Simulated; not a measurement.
# Ge2Pd2Y2, r2SCAN: a self-consistent calculation at fixed positions

Program: an electronic-structure code (development build), plane waves with its own PAW datasets. The cell is a known structure type with other elements put in, at an estimated volume. It was generated, and needn't be a real material.

## Input

Lengths are in Å, energies in eV and positions fractional. Keys for the starting density, mixing and convergence are left out.

```yaml
crystal:
  lattice:
    - [2.188972, 3.791408, 0.0]
    - [-2.188972, 3.791408, 0.0]
    - [0.0, 0.0, 7.255473]
  atoms:
    - { symbol: Ge, position: [0.3333, 0.3334, 0.825] }
    - { symbol: Ge, position: [0.6666, 0.6667, 0.325] }
    - { symbol: Pd, position: [0.3333, 0.3334, 0.25] }
    - { symbol: Pd, position: [0.6666, 0.6667, 0.75] }
    - { symbol: "Y", position: [0.0, 0.0, 0.0341] }
    - { symbol: "Y", position: [0.0, 0.0, 0.5341] }
kpoints:
  mp_grid: { grid: [5, 5, 3], shift: [0.0, 0.0, 0.0] }
magnetization:
  spin_polarized: false
scf:
  occupations: { method: fermi_dirac }
  lower_state_search: "off"
hamiltonian:
  pseudopotentials: { kind: paw }
  xc: r2scan
basis:
  ecutwfc: 500
```

## Result

- Free energy: -30302.7253 eV per cell, -5050.4542 eV per atom (its zero depends on the PAW datasets)
- Energy extrapolated to zero smearing: -30302.6667 eV per cell
- Valence electrons: 86
- k-points at the start of the run: 24
- Spin: not polarised

Electrons near each atom are the smooth valence density's integral over a sphere (radii in Å: Ge 1.40, Pd 1.40, Y 1.40). The spheres may overlap, only waves up to 11 Å⁻¹ are summed, and the values aren't ionic charges.

| Atom | Electrons |
|---|---|
| Ge 1 | 13.12 |
| Ge 2 | 13.12 |
| Pd 3 | 17.47 |
| Pd 4 | 17.47 |
| Y 5 | 8.83 |
| Y 6 | 8.83 |

Long-wave Fourier components of the smooth valence density, as the integral over the cell of the density times exp(-iG·r), in electrons:

| h k l | d, Å | Re | Im |
|---|---|---|---|
| 0 1 0 | 3.791 | -11.4 | 0.01 |
| 1 0 0 | 3.791 | -11.4 | -0.01 |
| 1 1 0 | 3.791 | -11.4 | 0.00 |
| 0 0 2 | 3.628 | -27.6 | 12.1 |
| 0 1 1 | 3.360 | -6.06 | -8.15 |
| 0 1 -1 | 3.360 | 6.06 | -8.15 |
| 1 0 1 | 3.360 | -6.06 | -8.15 |
| 1 0 -1 | 3.360 | 6.06 | -8.15 |
| 1 1 1 | 3.360 | 6.06 | 8.15 |
| 1 1 -1 | 3.360 | -6.06 | 8.15 |
| 0 1 2 | 2.621 | 23.5 | -10.9 |
| 0 1 -2 | 2.621 | 23.5 | 10.9 |
| 1 0 2 | 2.621 | 23.5 | -10.9 |
| 1 0 -2 | 2.621 | 23.5 | 10.9 |

This state isn't known to be the ground state.
